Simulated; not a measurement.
# Cu2W4Se8, r2SCAN +U: a self-consistent calculation at fixed positions

Program: an electronic-structure code (development build), plane waves with its own PAW datasets. The cell is a slab in vacuum. It was generated, and needn't be a real material.

## Input

Lengths are in Å, energies in eV and positions fractional. Keys for the starting density, mixing and convergence are left out.

```yaml
crystal:
  lattice:
    - [7.476008, 0.0, 0.0]
    - [3.701884, -6.487015, 0.0]
    - [0.0, 0.0, 13.964773]
  atoms:
    - { symbol: Cu, position: [0.175525, 0.206805, 0.083383] }
    - { symbol: Cu, position: [0.181582, 0.172617, 0.419042] }
    - { symbol: W, position: [0.672712, 0.699005, 0.255413] }
    - { symbol: W, position: [0.522399, 0.526382, 0.022886] }
    - { symbol: W, position: [0.179453, 0.692553, 0.252256] }
    - { symbol: W, position: [0.698123, 0.159994, 0.248828] }
    - { symbol: Se, position: [0.367284, 0.357048, 0.139334] }
    - { symbol: Se, position: [0.837847, 0.851072, 0.147019] }
    - { symbol: Se, position: [0.838662, 0.337323, 0.150933] }
    - { symbol: Se, position: [0.981455, 0.572462, 0.360894] }
    - { symbol: Se, position: [0.543186, 0.500818, 0.354573] }
    - { symbol: Se, position: [0.034277, 0.989513, 0.353848] }
    - { symbol: Se, position: [0.370897, 0.868154, 0.157113] }
    - { symbol: Se, position: [0.533249, 0.013969, 0.359173] }
kpoints:
  mp_grid: { grid: [3, 3, 1], shift: [0.0, 0.0, 0.0] }
magnetization:
  spin_polarized: false
scf:
  occupations: { method: cold, width: 0.217 }
  lower_state_search: "off"
hamiltonian:
  pseudopotentials: { kind: paw }
  xc: r2scan
  hubbard:
    projectors: all-electron-ortho-atomic
    sites: [{ species: Cu, l: d, u_eff: 6.78 }]
basis:
  ecutwfc: 500
```

## Result

- Free energy: -98668.0728 eV per cell, -7047.7195 eV per atom (its zero depends on the PAW datasets)
- Energy extrapolated to zero smearing: -98668.0801 eV per cell
- Valence electrons: 222
- k-points at the start of the run: 5
- Spin: not polarised

Electrons near each atom are the smooth valence density's integral over a sphere (radii in Å: Cu 1.40, W 1.40, Se 1.40). The spheres may overlap, only waves up to 11 Å⁻¹ are summed, and the values aren't ionic charges.

| Atom | Electrons |
|---|---|
| Cu 1 | 18.47 |
| Cu 2 | 18.34 |
| W 3 | 12.43 |
| W 4 | 11.98 |
| W 5 | 12.21 |
| W 6 | 12.38 |
| Se 7 | 15.15 |
| Se 8 | 15.21 |
| Se 9 | 15.19 |
| Se 10 | 15.10 |
| Se 11 | 15.10 |
| Se 12 | 15.22 |
| Se 13 | 15.20 |
| Se 14 | 15.15 |

Eigenvalues of the Hubbard occupation matrices (for one spin):

- Cu 1 3d: 0.99 0.99 0.99 0.99 0.99
- Cu 2 3d: 0.98 0.99 0.99 0.99 1.00

Long-wave Fourier components of the smooth valence density, as its integral over the cell times exp(-iG·r), in electrons:

| h k l | d, Å | Re | Im |
|---|---|---|---|
| 0 0 1 | 13.965 | 10.7 | -160 |
| 0 0 2 | 6.982 | -36.8 | -1.62 |
| 1 0 0 | 6.493 | -4.64 | -10.3 |
| 0 1 0 | 6.487 | 2.99 | -13.6 |
| 1 1 0 | 6.462 | -4.64 | -17.0 |
| 1 0 1 | 5.888 | -11.3 | 1.77 |
| 1 0 -1 | 5.888 | -15.9 | -1.11 |
| 0 1 1 | 5.883 | -14.0 | -11.5 |
| 0 1 -1 | 5.883 | -14.7 | 1.05 |
| 1 1 1 | 5.864 | 6.00 | 0.09 |
| 1 1 -1 | 5.864 | 12.1 | -3.29 |
| 1 0 2 | 4.755 | 0.75 | -19.4 |
| 1 0 -2 | 4.755 | 4.10 | -32.5 |
| 0 1 2 | 4.753 | -14.0 | -21.9 |

This state isn't known to be the ground state.
